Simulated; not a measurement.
# Pd3BNd, a composed functional: a self-consistent calculation at fixed positions

Program: an electronic-structure code (development build), plane waves with its own PAW datasets. The cell is a known structure type with other elements put in, at an estimated volume. It was generated, and needn't be a real material.

## Input

Lengths are in Å, energies in eV and positions fractional. Keys for the starting density, mixing and convergence are left out.

```yaml
crystal:
  lattice:
    - [3.971425, 0.0, 0.0]
    - [0.0, 3.971425, 0.0]
    - [0.0, 0.0, 5.025261]
  atoms:
    - { symbol: Pd, position: [0.5, 0.5, 0.1059] }
    - { symbol: B, position: [0.5, 0.5, 0.662] }
    - { symbol: Pd, position: [0.0, 0.5, 0.5] }
    - { symbol: Pd, position: [0.5, 0.0, 0.5] }
    - { symbol: Nd, position: [0.0, 0.0, 0.0] }
kpoints:
  mp_grid: { grid: [3, 3, 2], shift: [0, 0, 0] }
magnetization:
  spin_polarized: false
scf:
  occupations: { method: fermi_dirac, width: 0.083 }
hamiltonian:
  pseudopotentials: { kind: paw }
  xc:
    exchange: pbe
    correlation: pbe
    exx: [{ coeff: 0.168, omega: 0.881 }, { coeff: 0.087 }]
basis:
  ecutwfc: 420
```

## Result

The hybrid ran on the mesh above. Its free energy and density were then corrected to a 5×5×4 mesh, by adding the change that a PBE run showed between the two meshes.

- Free energy: -28411.3689 eV per cell, -5682.2738 eV per atom (its zero depends on the PAW datasets)
- Valence electrons: 71
- Spin: not polarised

Electrons near each atom are the smooth valence density's integral over a sphere (radii in Å: Pd 1.40, B 1.15, Nd 1.40). The spheres may overlap, only waves up to 11 Å⁻¹ are summed, and the values aren't ionic charges.

| Atom | Electrons |
|---|---|
| Pd 1 | 17.54 |
| B 2 | 2.94 |
| Pd 3 | 17.56 |
| Pd 4 | 17.56 |
| Nd 5 | 11.56 |

Long-wave Fourier components of the smooth valence density, as its integral over the cell times exp(-iG·r), in electrons:

| h k l | d, Å | Re | Im |
|---|---|---|---|
| 0 0 1 | 5.025 | -9.45 | -7.49 |
| 0 1 0 | 3.971 | -7.08 | 0.00 |
| 1 0 0 | 3.971 | -7.07 | 0.00 |
| 0 1 1 | 3.116 | -1.96 | 6.16 |
| 0 1 -1 | 3.116 | -1.96 | -6.16 |
| 1 0 1 | 3.116 | -1.94 | 6.15 |
| 1 0 -1 | 3.116 | -1.95 | -6.15 |
| 1 1 0 | 2.808 | -3.82 | 0.00 |
| 1 -1 0 | 2.808 | -3.82 | 0.00 |
| 0 0 2 | 2.513 | 26.8 | -10.5 |
| 1 1 1 | 2.451 | 31.2 | -5.19 |
| 1 1 -1 | 2.451 | 31.2 | 5.19 |
| 1 -1 1 | 2.451 | 31.2 | -5.19 |
| 1 -1 -1 | 2.451 | 31.2 | 5.19 |

A later search on this cell and these settings reached a state 67 meV per atom lower, so the state above isn't the ground state.
